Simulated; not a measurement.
# F, PBE: a self-consistent calculation at fixed positions

Program: an electronic-structure code (development build), plane waves with its own PAW datasets. The system is an isolated atom, molecule or cluster in a periodic box.

## Input

Lengths are in Å, energies in eV and positions fractional. Keys for the starting density, mixing and convergence are left out.

```yaml
crystal:
  lattice:
    - [8.139812, 0.0, 0.0]
    - [0.0, 8.180356, 0.0]
    - [0.0, 0.0, 9.331122]
  atoms:
    - { symbol: F, position: [0.871479, 0.737486, 0.291788] }
kpoints:
  mp_grid: { grid: [1, 1, 1], shift: [0.0, 0.0, 0.0] }
magnetization:
  spin_polarized: false
scf:
  occupations: { method: fermi_dirac }
  lower_state_search: "off"
hamiltonian:
  pseudopotentials: { kind: paw }
  xc: pbe
basis:
  ecutwfc: 420
```

## Result

- Free energy: -804.0302 eV per cell, -804.0302 eV per atom (its zero depends on the PAW datasets)
- Energy extrapolated to zero smearing: -803.8950 eV per cell
- Valence electrons: 7
- k-points at the start of the run: 1
- Spin: not polarised

Electrons near each atom are the smooth valence density's integral over a sphere (radii in Å: F 0.96). The spheres may overlap, only waves up to 11 Å⁻¹ are summed, and the values aren't ionic charges.

| Atom | Electrons |
|---|---|
| F 1 | 6.24 |

Long-wave Fourier components of the smooth valence density, as its integral over the cell times exp(-iG·r), in electrons:

| h k l | d, Å | Re | Im |
|---|---|---|---|
| 0 0 1 | 9.331 | -1.76 | -6.55 |
| 0 1 0 | 8.180 | -0.53 | 6.69 |
| 1 0 0 | 8.140 | 4.64 | 4.85 |
| 0 1 1 | 6.151 | 6.40 | -1.19 |
| 0 1 -1 | 6.151 | -6.13 | -2.18 |
| 1 0 1 | 6.134 | 3.37 | -5.56 |
| 1 0 -1 | 6.134 | -5.71 | 3.12 |
| 1 1 0 | 5.770 | -4.99 | 4.08 |
| 1 -1 0 | 5.770 | 4.29 | -4.81 |
| 1 1 1 | 4.907 | 5.08 | 3.65 |
| 1 1 -1 | 4.907 | -2.56 | -5.70 |
| 1 -1 1 | 4.907 | -5.59 | -2.81 |
| 1 -1 -1 | 4.907 | 3.42 | 5.23 |
| 0 0 2 | 4.666 | -5.35 | 3.10 |

This state isn't known to be the ground state.
